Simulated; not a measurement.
# Si4Cu4Nb5, PBE: a self-consistent calculation at fixed positions

Program: an electronic-structure code (development build), plane waves with its own PAW datasets. The cell is strained, with displaced atoms. It was generated, and needn't be a real material.

## Input

Lengths are in Å, energies in eV and positions fractional. Keys for the starting density, mixing and convergence are left out.

```yaml
crystal:
  lattice:
    - [0.059785, 0.009533, 3.750714]
    - [5.025253, -5.010007, 1.946476]
    - [4.971835, 5.016374, -1.777256]
  atoms:
    - { symbol: Si, position: [0.266848, 0.171507, 0.699478] }
    - { symbol: Si, position: [0.459203, 0.31967, 0.183202] }
    - { symbol: Si, position: [0.700966, 0.817978, 0.275563] }
    - { symbol: Si, position: [0.637232, 0.679231, 0.83455] }
    - { symbol: Cu, position: [0.368406, 0.693747, 0.486421] }
    - { symbol: Cu, position: [0.120788, 0.508352, 0.69128] }
    - { symbol: Cu, position: [0.629181, 0.31626, 0.50846] }
    - { symbol: Cu, position: [0.891704, 0.483261, 0.299034] }
    - { symbol: Nb, position: [0.116736, 0.095469, 0.31485] }
    - { symbol: Nb, position: [0.191022, 0.682581, 0.072095] }
    - { symbol: Nb, position: [0.872416, 0.928988, 0.673328] }
    - { symbol: Nb, position: [0.819011, 0.314461, 0.935547] }
    - { symbol: Nb, position: [0.472646, 0.001414, 0.028032] }
kpoints:
  mp_grid: { grid: [5, 3, 3], shift: [0.5, 0.5, 0.0] }
magnetization:
  spin_polarized: false
scf:
  occupations: { method: cold, width: 0.1095 }
  lower_state_search: "off"
hamiltonian:
  pseudopotentials: { kind: paw }
  xc: pbe
basis:
  ecutwfc: 420
```

## Result

- Free energy: -51808.7885 eV per cell, -3985.2914 eV per atom (its zero depends on the PAW datasets)
- Energy extrapolated to zero smearing: -51808.7862 eV per cell
- Valence electrons: 157
- k-points at the start of the run: 23
- Spin: not polarised

Electrons near each atom are the smooth valence density's integral over a sphere (radii in Å: Si 1.40, Cu 1.40, Nb 1.40). The spheres may overlap, only waves up to 11 Å⁻¹ are summed, and the values aren't ionic charges.

| Atom | Electrons |
|---|---|
| Si 1 | 3.85 |
| Si 2 | 4.13 |
| Si 3 | 4.17 |
| Si 4 | 3.88 |
| Cu 5 | 18.73 |
| Cu 6 | 18.86 |
| Cu 7 | 18.90 |
| Cu 8 | 19.02 |
| Nb 9 | 11.46 |
| Nb 10 | 11.56 |
| Nb 11 | 11.30 |
| Nb 12 | 11.42 |
| Nb 13 | 11.85 |

Long-wave Fourier components of the smooth valence density, as its integral over the cell times exp(-iG·r), in electrons:

| h k l | d, Å | Re | Im |
|---|---|---|---|
| 0 0 1 | 7.085 | -24.2 | -4.11 |
| 0 1 0 | 7.077 | -27.3 | -2.14 |
| 0 1 -1 | 5.018 | 19.1 | 0.87 |
| 0 1 1 | 4.997 | 16.2 | -0.24 |
| 1 1 0 | 3.549 | 11.3 | -2.48 |
| 0 0 2 | 3.543 | 9.85 | -4.83 |
| 0 2 0 | 3.539 | 9.51 | 1.29 |
| 1 0 0 | 3.518 | 8.62 | -1.49 |
| 1 1 -1 | 3.506 | 6.47 | -2.94 |
| 1 0 -1 | 3.473 | 2.37 | -1.32 |
| 0 1 -2 | 3.173 | -3.24 | 3.78 |
| 0 2 -1 | 3.171 | 15.1 | -2.87 |
| 0 1 2 | 3.163 | 17.0 | -0.91 |
| 0 2 1 | 3.160 | -2.45 | -0.70 |

This state isn't known to be the ground state.
